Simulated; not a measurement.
# TbAs, PBE: a self-consistent calculation at fixed positions

Program: an electronic-structure code (development build), plane waves with its own PAW datasets. The cell matches entry 1008992 of the Crystallography Open Database, at 0.990 times its volume per atom.

## Input

Lengths are in Å, energies in eV and positions fractional. Keys for the starting density, mixing and convergence are left out.

```yaml
crystal:
  lattice:
    - [0.0, 2.902669, 2.902669]
    - [2.902669, 0.0, 2.902669]
    - [2.902669, 2.902669, 0.0]
  atoms:
    - { symbol: Tb, position: [0.0, 0.0, 0.0] }
    - { symbol: As, position: [0.5, 0.5, 0.5] }
kpoints:
  mp_grid: { grid: [5, 5, 5], shift: [0.0, 0.0, 0.0] }
magnetization:
  spin_polarized: false
scf:
  occupations: { method: fermi_dirac }
  lower_state_search: "off"
hamiltonian:
  pseudopotentials: { kind: paw }
  xc: pbe
basis:
  ecutwfc: 420
```

## Result

- Free energy: -14797.5588 eV per cell, -7398.7794 eV per atom (its zero depends on the PAW datasets)
- Energy extrapolated to zero smearing: -14797.1549 eV per cell
- Valence electrons: 34
- k-points at the start of the run: 10
- Spin: not polarised

Electrons near each atom are the smooth valence density's integral over a sphere (radii in Å: Tb 1.40, As 1.40). The spheres may overlap, only waves up to 11 Å⁻¹ are summed, and the values aren't ionic charges.

| Atom | Electrons |
|---|---|
| Tb 1 | 16.84 |
| As 2 | 14.18 |

Long-wave Fourier components of the smooth valence density, as its integral over the cell times exp(-iG·r), in electrons:

| h k l | d, Å | Re | Im |
|---|---|---|---|
| 0 0 1 | 3.352 | 1.72 | 0.00 |
| 0 1 0 | 3.352 | 1.72 | 0.00 |
| 1 0 0 | 3.352 | 1.72 | 0.00 |
| 1 1 1 | 3.352 | 1.72 | 0.00 |
| 0 1 1 | 2.903 | 21.2 | 0.00 |
| 1 0 1 | 2.903 | 21.2 | 0.00 |
| 1 1 0 | 2.903 | 21.2 | 0.00 |
| 1 2 1 | 2.053 | 15.3 | 0.00 |
| 2 1 1 | 2.053 | 15.3 | 0.00 |
| 0 1 -1 | 2.053 | 15.3 | 0.00 |
| 1 0 -1 | 2.053 | 15.3 | 0.00 |
| 1 1 2 | 2.053 | 15.3 | 0.00 |
| 1 -1 0 | 2.053 | 15.3 | 0.00 |
| 0 1 2 | 1.750 | 0.20 | 0.00 |

This state isn't known to be the ground state.
